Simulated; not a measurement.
# Rb2PdC2, a composed functional: a self-consistent calculation at fixed positions

Program: an electronic-structure code (development build), plane waves with its own PAW datasets. The cell is a known structure type with other elements put in, at an estimated volume. It was generated, and needn't be a real material.

## Input

Lengths are in Å, energies in eV and positions fractional. Keys for the starting density, mixing and convergence are left out.

```yaml
crystal:
  lattice:
    - [2.762105, 4.784107, 0.0]
    - [-2.762105, 4.784107, 0.0]
    - [0.0, 0.0, 5.203973]
  atoms:
    - { symbol: Rb, position: [0.3333, 0.3334, 0.2736] }
    - { symbol: Rb, position: [0.6667, 0.6666, 0.7264] }
    - { symbol: Pd, position: [0.0, 0.0, 0.0] }
    - { symbol: C, position: [0.0, 0.0, 0.3811] }
    - { symbol: C, position: [0.0, 0.0, 0.6189] }
kpoints:
  mp_grid: { grid: [4, 4, 4], shift: [0.0, 0.0, 0.5] }
magnetization:
  spin_polarized: false
scf:
  occupations: { method: methfessel_paxton, width: 0.0127 }
  lower_state_search: "off"
hamiltonian:
  pseudopotentials: { kind: paw }
  xc: { exchange: { pbe: 0.19, rpw86: 0.81 }, correlation: pbe }
basis:
  ecutwfc: 420
```

## Result

- Free energy: -14111.0927 eV per cell, -2822.2185 eV per atom (its zero depends on the PAW datasets)
- Energy extrapolated to zero smearing: -14111.0927 eV per cell
- Valence electrons: 44
- k-points at the start of the run: 20
- Spin: not polarised

Electrons near each atom are the smooth valence density's integral over a sphere (radii in Å: Rb 1.40, Pd 1.40, C 1.06). The spheres may overlap, only waves up to 11 Å⁻¹ are summed, and the values aren't ionic charges.

| Atom | Electrons |
|---|---|
| Rb 1 | 7.46 |
| Rb 2 | 7.46 |
| Pd 3 | 17.58 |
| C 4 | 4.36 |
| C 5 | 4.36 |

Long-wave Fourier components of the smooth valence density, as its integral over the cell times exp(-iG·r), in electrons:

| h k l | d, Å | Re | Im |
|---|---|---|---|
| 0 0 1 | 5.204 | 8.56 | 0.00 |
| 1 0 0 | 4.784 | 15.5 | 0.00 |
| 1 1 0 | 4.784 | 15.5 | 0.00 |
| 0 1 0 | 4.784 | 15.5 | 0.00 |
| 1 0 1 | 3.522 | 1.14 | 0.00 |
| 1 0 -1 | 3.522 | 18.3 | 0.00 |
| 1 1 1 | 3.522 | 18.3 | 0.00 |
| 1 1 -1 | 3.522 | 1.14 | 0.00 |
| 0 1 1 | 3.522 | 1.15 | 0.00 |
| 0 1 -1 | 3.522 | 18.3 | 0.00 |
| 2 1 0 | 2.762 | 22.4 | 0.00 |
| 1 2 0 | 2.762 | 22.4 | 0.00 |
| 1 -1 0 | 2.762 | 22.4 | 0.00 |
| 0 0 2 | 2.602 | 4.17 | 0.00 |

This state isn't known to be the ground state.
